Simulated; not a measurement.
# F6SnNi, a composed functional: a self-consistent calculation at fixed positions

Program: an electronic-structure code (development build), plane waves with its own PAW datasets. The cell is a known structure type with other elements put in, at an estimated volume. It was generated, and needn't be a real material.

## Input

Lengths are in Å, energies in eV and positions fractional. Keys for the starting density, mixing and convergence are left out.

```yaml
crystal:
  lattice:
    - [2.9481453, 1.47648937, 4.18510256]
    - [-2.21970824, 4.48533521, 0.0]
    - [-2.44655429, 1.47648937, 4.18510256]
  atoms:
    - { symbol: F, position: [0.748, 0.247, 0.123] }
    - { symbol: F, position: [0.252, 0.753, 0.877] }
    - { symbol: F, position: [0.737, 0.61, 0.529] }
    - { symbol: F, position: [0.263, 0.39, 0.471] }
    - { symbol: Sn, position: [0.5, 0.5, 0.0] }
    - { symbol: Ni, position: [0.0, 0.0, 0.0] }
    - { symbol: F, position: [0.25, 0.133, 0.114] }
    - { symbol: F, position: [0.75, 0.867, 0.886] }
kpoints:
  mp_grid: { grid: [4, 4, 5], shift: [0.5, 0.5, 0.0] }
magnetization:
  spin_polarized: false
scf:
  occupations: { method: fermi_dirac }
  lower_state_search: "off"
hamiltonian:
  pseudopotentials: { kind: paw }
  xc: { exchange: r2scan, correlation: pbesol }
basis:
  ecutwfc: 500
```

## Result

- Free energy: -16766.5340 eV per cell, -2095.8168 eV per atom (its zero depends on the PAW datasets)
- Energy extrapolated to zero smearing: -16766.4359 eV per cell
- Valence electrons: 74
- k-points at the start of the run: 40
- Spin: not polarised

Electrons near each atom are the smooth valence density's integral over a sphere (radii in Å: F 0.96, Sn 1.40, Ni 1.38). The spheres may overlap, only waves up to 11 Å⁻¹ are summed, and the values aren't ionic charges.

| Atom | Electrons |
|---|---|
| F 1 | 6.82 |
| F 2 | 6.82 |
| F 3 | 6.82 |
| F 4 | 6.82 |
| Sn 5 | 13.29 |
| Ni 6 | 17.85 |
| F 7 | 6.82 |
| F 8 | 6.82 |

Long-wave Fourier components of the smooth valence density, as the integral over the cell of the density times exp(-iG·r), in electrons:

| h k l | d, Å | Re | Im |
|---|---|---|---|
| 1 0 0 | 4.538 | 3.94 | 0.00 |
| 0 1 0 | 4.230 | 4.15 | 0.00 |
| 1 0 1 | 4.185 | 4.36 | 0.00 |
| 0 1 1 | 4.128 | 4.97 | 0.00 |
| 0 0 1 | 3.798 | 29.8 | 0.00 |
| 1 1 1 | 3.642 | 29.0 | 0.00 |
| 1 -1 0 | 3.639 | 28.8 | 0.00 |
| 1 1 0 | 2.738 | 17.0 | 0.00 |
| 1 -1 -1 | 2.682 | 14.4 | 0.00 |
| 2 0 1 | 2.654 | 14.9 | 0.00 |
| 1 -1 1 | 2.577 | 8.01 | 0.00 |
| 1 1 2 | 2.531 | 4.07 | 0.00 |
| 0 2 1 | 2.501 | 4.70 | 0.00 |
| 1 0 -1 | 2.366 | 7.33 | 0.00 |

This state isn't known to be the ground state. Spin polarisation was switched off, and a magnetic state may lie much lower.
